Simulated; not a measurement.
# VB2, a composed functional: a self-consistent calculation at fixed positions

Program: an electronic-structure code (development build), plane waves with its own PAW datasets. The cell is a known structure type with other elements put in, at an estimated volume. It was generated, and needn't be a real material.

## Input

Lengths are in Å, energies in eV and positions fractional. Keys for the starting density, mixing and convergence are left out.

```yaml
crystal:
  lattice:
    - [1.486728, 2.575087, 0.0]
    - [-1.486728, 2.575087, 0.0]
    - [0.0, 0.0, 3.182759]
  atoms:
    - { symbol: V, position: [0.0, 0.0, 0.0] }
    - { symbol: B, position: [0.3333, 0.3334, 0.5] }
    - { symbol: B, position: [0.6666, 0.6667, 0.5] }
kpoints:
  mp_grid: { grid: [4, 4, 3], shift: [0, 0, 0] }
magnetization:
  spin_polarized: false
scf:
  occupations: { method: fermi_dirac }
hamiltonian:
  pseudopotentials: { kind: paw }
  xc:
    exchange: pbe
    correlation: pbe
    exx: { coeff: 0.127, omega: 0.328 }
basis:
  ecutwfc: 420
```

## Result

The hybrid ran on the mesh above. Its free energy and density were then corrected to a 7×7×6 mesh, by adding the change that a PBE run showed between the two meshes.

- Free energy: -3225.7820 eV per cell, -1075.2607 eV per atom (its zero depends on the PAW datasets)
- Valence electrons: 19
- k-points at the start of the run: 14
- Spin: not polarised

Electrons near each atom are the smooth valence density's integral over a sphere (radii in Å: V 1.40, B 1.15). The spheres may overlap, only waves up to 11 Å⁻¹ are summed, and the values aren't ionic charges.

| Atom | Electrons |
|---|---|
| V 1 | 12.69 |
| B 2 | 3.52 |
| B 3 | 3.52 |

Long-wave Fourier components of the smooth valence density, as its integral over the cell times exp(-iG·r), in electrons:

| h k l | d, Å | Re | Im |
|---|---|---|---|
| 0 0 1 | 3.183 | 5.64 | 0.00 |
| 1 0 0 | 2.575 | 6.23 | 0.00 |
| 0 1 0 | 2.575 | 6.23 | 0.00 |
| 1 1 0 | 2.575 | 6.23 | 0.00 |
| 0 1 1 | 2.002 | 6.20 | 0.00 |
| 0 1 -1 | 2.002 | 6.20 | 0.00 |
| 1 0 1 | 2.002 | 6.20 | 0.00 |
| 1 0 -1 | 2.002 | 6.20 | 0.00 |
| 1 1 1 | 2.002 | 6.20 | 0.00 |
| 1 1 -1 | 2.002 | 6.20 | 0.00 |
| 0 0 2 | 1.591 | 4.44 | 0.00 |
| 1 -1 0 | 1.487 | 3.67 | 0.00 |
| 1 2 0 | 1.487 | 3.67 | 0.00 |
| 2 1 0 | 1.487 | 3.67 | 0.00 |

This state isn't known to be the ground state.
